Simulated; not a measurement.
# Pr2N2, r2SCAN: a self-consistent calculation at fixed positions

Program: an electronic-structure code (development build), plane waves with its own PAW datasets. The cell is a known structure type with other elements put in, at an estimated volume. It was generated, and needn't be a real material.

## Input

Lengths are in Å, energies in eV and positions fractional. Keys for the starting density, mixing and convergence are left out.

```yaml
crystal:
  lattice:
    - [2.632617, 5.265234, 2.632617]
    - [2.632617, 0.0, 2.632617]
    - [-2.632617, 0.0, 2.632617]
  atoms:
    - { symbol: Pr, position: [0.0, 0.0, 0.0], spin: 2.0 }
    - { symbol: Pr, position: [0.5, 0.0, 0.5], spin: 2.0 }
    - { symbol: "N", position: [0.0, 0.5, 0.5] }
    - { symbol: "N", position: [0.5, 0.5, 0.0] }
kpoints:
  mp_grid: { grid: [4, 6, 5], shift: [0.0, 0.5, 0.5] }
magnetization:
  spin_polarized: true
scf:
  occupations: { method: fermi_dirac }
hamiltonian:
  pseudopotentials: { kind: paw }
  xc: r2scan
basis:
  ecutwfc: 500
```

## Result

- Free energy: -14673.3628 eV per cell, -3668.3407 eV per atom (its zero depends on the PAW datasets)
- Energy extrapolated to zero smearing: -14673.3444 eV per cell
- Valence electrons: 36
- k-points at the start of the run: 60 (the crystal's symmetry wasn't imposed)
- Spin: collinear
- Total spin moment of the cell: about 4.0 μB

Electrons near each atom are the smooth valence density's integral over a sphere (radii in Å: Pr 1.40, N 1.02). The spheres may overlap, only waves up to 11 Å⁻¹ are summed, and the values aren't ionic charges. The spin moments are the program's own, from other spheres that don't overlap.

| Atom | Electrons | Spin moment, μB |
|---|---|---|
| Pr 1 | 10.39 | 1.95 |
| Pr 2 | 10.39 | 1.95 |
| N 3 | 4.74 | -0.12 |
| N 4 | 4.74 | -0.12 |

Long-wave Fourier components of the smooth valence density, as its integral over the cell times exp(-iG·r), in electrons:

| h k l | d, Å | Re | Im |
|---|---|---|---|
| 0 1 0 | 3.040 | 4.29 | 0.00 |
| 1 0 1 | 3.040 | 4.32 | 0.00 |
| 1 0 -1 | 3.040 | 4.32 | 0.00 |
| 2 1 0 | 3.040 | 4.29 | 0.00 |
| 1 1 1 | 2.633 | 15.4 | 0.00 |
| 1 1 -1 | 2.633 | 15.4 | 0.00 |
| 2 0 0 | 2.633 | 15.4 | 0.00 |
| 2 0 1 | 2.150 | -0.05 | 0.00 |
| 2 0 -1 | 2.150 | 0.05 | 0.00 |
| 0 0 2 | 1.861 | 7.23 | 0.00 |
| 1 -1 1 | 1.861 | 7.20 | 0.00 |
| 1 -1 -1 | 1.861 | 7.20 | 0.00 |
| 2 2 0 | 1.861 | 7.17 | 0.00 |
| 3 1 -1 | 1.861 | 7.20 | 0.00 |

This state isn't known to be the ground state. An open f shell has many self-consistent states, and a run often ends in a higher one.
